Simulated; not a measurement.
# Ba2P4, PBE: a self-consistent calculation at fixed positions

Program: an electronic-structure code (development build), plane waves with its own PAW datasets. The cell is a known structure type with other elements put in, then strained and with its atoms displaced. It was generated, and needn't be a real material.

## Input

Lengths are in Å, energies in eV and positions fractional. Keys for the starting density, mixing and convergence are left out.

```yaml
crystal:
  lattice:
    - [4.920371, 0.027683, 0.09653]
    - [0.023298, 4.158305, -0.025328]
    - [-1.623284, -0.063819, 8.709811]
  atoms:
    - { symbol: Ba, position: [0.447543, 0.208202, 0.282727] }
    - { symbol: Ba, position: [0.565929, 0.703995, 0.694334] }
    - { symbol: P, position: [0.891215, 0.211079, 0.012408] }
    - { symbol: P, position: [0.116847, 0.82938, 0.9299] }
    - { symbol: P, position: [0.016133, 0.219787, 0.590218] }
    - { symbol: P, position: [0.95059, 0.750297, 0.352783] }
kpoints:
  mp_grid: { grid: [4, 4, 2], shift: [0.5, 0.5, 0.5] }
magnetization:
  spin_polarized: false
scf:
  occupations: { method: fermi_dirac }
  lower_state_search: "off"
hamiltonian:
  pseudopotentials: { kind: paw }
  xc: pbe
basis:
  ecutwfc: 420
```

## Result

- Free energy: -14924.3279 eV per cell, -2487.3880 eV per atom (its zero depends on the PAW datasets)
- Energy extrapolated to zero smearing: -14924.2794 eV per cell
- Valence electrons: 40
- k-points at the start of the run: 16
- Spin: not polarised

Electrons near each atom are the smooth valence density's integral over a sphere (radii in Å: Ba 1.40, P 1.39). The spheres may overlap, only waves up to 11 Å⁻¹ are summed, and the values aren't ionic charges.

| Atom | Electrons |
|---|---|
| Ba 1 | 7.37 |
| Ba 2 | 7.37 |
| P 3 | 4.38 |
| P 4 | 4.40 |
| P 5 | 4.10 |
| P 6 | 4.12 |

Long-wave Fourier components of the smooth valence density, as its integral over the cell times exp(-iG·r), in electrons:

| h k l | d, Å | Re | Im |
|---|---|---|---|
| 0 0 1 | 8.739 | -2.65 | 0.04 |
| 1 0 0 | 4.855 | 0.24 | 1.07 |
| 1 0 -1 | 4.574 | 5.15 | -1.17 |
| 0 0 2 | 4.370 | -4.11 | 0.71 |
| 0 1 0 | 4.158 | 2.60 | -0.25 |
| 1 0 1 | 3.976 | 0.83 | -0.17 |
| 0 1 -1 | 3.773 | 8.20 | 1.30 |
| 0 1 1 | 3.736 | -4.94 | -2.23 |
| 1 0 -2 | 3.550 | 8.00 | -1.91 |
| 1 1 0 | 3.172 | 0.45 | -1.22 |
| 1 -1 0 | 3.144 | 2.48 | -0.98 |
| 1 1 -1 | 3.100 | -4.50 | -2.21 |
| 1 -1 -1 | 3.054 | 4.58 | -2.17 |
| 0 1 -2 | 3.031 | 2.44 | -2.77 |

This state isn't known to be the ground state.
